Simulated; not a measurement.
# Ga8, r2SCAN: a self-consistent calculation at fixed positions

Program: an electronic-structure code (development build), plane waves with its own PAW datasets. The cell is a slab in vacuum. It was generated, and needn't be a real material.

## Input

Lengths are in Å, energies in eV and positions fractional. Keys for the starting density, mixing and convergence are left out.

```yaml
crystal:
  lattice:
    - [4.288077, 0.0, 0.0]
    - [-0.038797, -4.155508, 0.0]
    - [0.0, 0.0, 18.725953]
  atoms:
    - { symbol: Ga, position: [0.050164, 0.992563, 0.057134] }
    - { symbol: Ga, position: [0.00137, 0.030159, 0.265722] }
    - { symbol: Ga, position: [0.520034, 0.49781, 0.071244] }
    - { symbol: Ga, position: [0.471134, 0.447375, 0.270909] }
    - { symbol: Ga, position: [0.478909, 0.967611, 0.163301] }
    - { symbol: Ga, position: [0.435724, 0.035729, 0.382175] }
    - { symbol: Ga, position: [0.998327, 0.510229, 0.158411] }
    - { symbol: Ga, position: [0.995831, 0.511424, 0.382918] }
kpoints:
  mp_grid: { grid: [4, 4, 1], shift: [0.0, 0.5, 0.0] }
magnetization:
  spin_polarized: false
scf:
  occupations: { method: fermi_dirac }
  lower_state_search: "off"
hamiltonian:
  pseudopotentials: { kind: paw }
  xc: r2scan
basis:
  ecutwfc: 500
```

## Result

- Free energy: -30319.4643 eV per cell, -3789.9330 eV per atom (its zero depends on the PAW datasets)
- Energy extrapolated to zero smearing: -30319.3951 eV per cell
- Valence electrons: 104
- k-points at the start of the run: 8
- Spin: not polarised

Electrons near each atom are the smooth valence density's integral over a sphere (radii in Å: Ga 1.40). The spheres may overlap, only waves up to 11 Å⁻¹ are summed, and the values aren't ionic charges.

| Atom | Electrons |
|---|---|
| Ga 1 | 11.81 |
| Ga 2 | 11.90 |
| Ga 3 | 11.93 |
| Ga 4 | 11.93 |
| Ga 5 | 12.00 |
| Ga 6 | 11.78 |
| Ga 7 | 12.00 |
| Ga 8 | 11.73 |

Long-wave Fourier components of the smooth valence density, as its integral over the cell times exp(-iG·r), in electrons:

| h k l | d, Å | Re | Im |
|---|---|---|---|
| 0 0 1 | 18.726 | 15.3 | -74.6 |
| 0 0 2 | 9.363 | -15.5 | -9.78 |
| 0 0 3 | 6.242 | 6.92 | -21.0 |
| 0 0 4 | 4.681 | -16.4 | -9.97 |
| 1 0 0 | 4.288 | 0.64 | -9.10 |
| 1 0 1 | 4.180 | -6.31 | 0.95 |
| 1 0 -1 | 4.180 | 6.15 | 0.22 |
| 0 1 0 | 4.155 | -0.08 | -3.82 |
| 0 1 1 | 4.057 | -3.47 | 4.14 |
| 0 1 -1 | 4.057 | 4.32 | 3.03 |
| 1 0 2 | 3.898 | 3.39 | 1.93 |
| 1 0 -2 | 3.898 | -0.70 | -0.83 |
| 0 1 2 | 3.798 | 5.55 | 4.95 |
| 0 1 -2 | 3.798 | -5.22 | 3.03 |

This state isn't known to be the ground state.
